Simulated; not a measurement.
# Cu4Si4O12, PBE +U: a self-consistent calculation at fixed positions

Program: an electronic-structure code (development build), plane waves with its own PAW datasets. The cell is a known structure type with other elements put in, at an estimated volume. It was generated, and needn't be a real material.

## Input

Lengths are in Å, energies in eV and positions fractional. Keys for the starting density, mixing and convergence are left out.

```yaml
crystal:
  lattice:
    - [4.79602782, 8.30696228, 0.0]
    - [-2.39801391, 4.15348114, 0.0]
    - [-2.39801391, 1.38449037, 4.44974213]
  atoms:
    - { symbol: Cu, position: [0.1795, 0.282, 0.077], spin: 1.0 }
    - { symbol: Cu, position: [0.6795, 0.282, 0.077], spin: 1.0 }
    - { symbol: Cu, position: [0.3205, 0.718, 0.923], spin: 1.0 }
    - { symbol: Cu, position: [0.8205, 0.718, 0.923], spin: 1.0 }
    - { symbol: Si, position: [0.076815, 0.69274, 0.46089], spin: 0.0 }
    - { symbol: Si, position: [0.576815, 0.69274, 0.46089], spin: 0.0 }
    - { symbol: Si, position: [0.423185, 0.30726, 0.53911], spin: 0.0 }
    - { symbol: Si, position: [0.923185, 0.30726, 0.53911], spin: 0.0 }
    - { symbol: O, position: [0.2803, 0.2231, 0.7308], spin: 0.0 }
    - { symbol: O, position: [0.7803, 0.2231, 0.7308], spin: 0.0 }
    - { symbol: O, position: [0.10815, 0.8298, 0.7308], spin: 0.0 }
    - { symbol: O, position: [0.60815, 0.8298, 0.7308], spin: 0.0 }
    - { symbol: O, position: [0.47695, 0.4855, 0.7308], spin: 0.0 }
    - { symbol: O, position: [0.97695, 0.4855, 0.7308], spin: 0.0 }
    - { symbol: O, position: [0.2197, 0.7769, 0.2692], spin: 0.0 }
    - { symbol: O, position: [0.7197, 0.7769, 0.2692], spin: 0.0 }
    - { symbol: O, position: [0.39185, 0.1702, 0.2692], spin: 0.0 }
    - { symbol: O, position: [0.89185, 0.1702, 0.2692], spin: 0.0 }
    - { symbol: O, position: [0.02305, 0.5145, 0.2692], spin: 0.0 }
    - { symbol: O, position: [0.52305, 0.5145, 0.2692], spin: 0.0 }
kpoints:
  mp_grid: { grid: [3, 5, 4], shift: [0.5, 0.0, 0.5] }
magnetization:
  spin_polarized: true
scf:
  occupations: { method: gaussian, width: 0.2074 }
hamiltonian:
  pseudopotentials: { kind: paw }
  xc: pbe
  hubbard:
    projectors: all-electron-ortho-atomic
    sites: [{ species: Cu, l: d, u_eff: 4.23 }]
basis:
  ecutwfc: 420
```

## Result

- Free energy: -35852.5231 eV per cell, -1792.6262 eV per atom (its zero depends on the PAW datasets)
- Energy extrapolated to zero smearing: -35852.5223 eV per cell
- Valence electrons: 164
- k-points at the start of the run: 30 (the crystal's symmetry wasn't imposed)
- Spin: collinear
- Total spin moment of the cell: about 4.0 μB

Electrons near each atom are the smooth valence density's integral over a sphere (radii in Å: Cu 1.40, Si 1.40, O 0.95). The spheres may overlap, only waves up to 11 Å⁻¹ are summed, and the values aren't ionic charges. The spin moments are the program's own, from other spheres that don't overlap.

| Atom | Electrons | Spin moment, μB |
|---|---|---|
| Cu 1 | 19.02 | 0.69 |
| Cu 2 | 19.02 | 0.70 |
| Cu 3 | 19.02 | 0.69 |
| Cu 4 | 19.02 | 0.70 |
| Si 5 | 5.63 | 0.00 |
| Si 6 | 5.63 | 0.00 |
| Si 7 | 5.63 | 0.00 |
| Si 8 | 5.63 | 0.00 |
| O 9 | 5.84 | 0.10 |
| O 10 | 5.84 | 0.09 |
| O 11 | 5.84 | 0.10 |
| O 12 | 5.85 | 0.06 |
| O 13 | 5.85 | 0.06 |
| O 14 | 5.84 | 0.10 |
| O 15 | 5.84 | 0.10 |
| O 16 | 5.84 | 0.09 |
| O 17 | 5.84 | 0.10 |
| O 18 | 5.85 | 0.06 |
| O 19 | 5.85 | 0.06 |
| O 20 | 5.84 | 0.10 |

Long-wave Fourier components of the smooth valence density, as its integral over the cell times exp(-iG·r), in electrons:

| h k l | d, Å | Re | Im |
|---|---|---|---|
| 1 0 0 | 7.932 | 0.00 | 0.02 |
| 1 0 -1 | 4.492 | 0.00 | 0.06 |
| 0 0 1 | 4.450 | 42.8 | 0.00 |
| 1 1 0 | 4.222 | 0.00 | -0.02 |
| 2 1 0 | 3.966 | -31.7 | 0.00 |
| 0 1 1 | 3.966 | -31.7 | 0.00 |
| 2 0 0 | 3.966 | -31.6 | 0.00 |
| 2 0 -1 | 3.526 | -20.9 | 0.00 |
| 0 1 0 | 3.526 | -20.9 | 0.00 |
| 2 1 1 | 3.526 | -20.9 | 0.00 |
| 1 0 1 | 3.466 | 0.00 | -0.09 |
| 1 -1 -1 | 3.118 | 0.00 | -0.06 |
| 3 1 0 | 3.118 | 0.00 | 0.06 |
| 1 -1 0 | 2.707 | 0.00 | 0.04 |

This state isn't known to be the ground state.
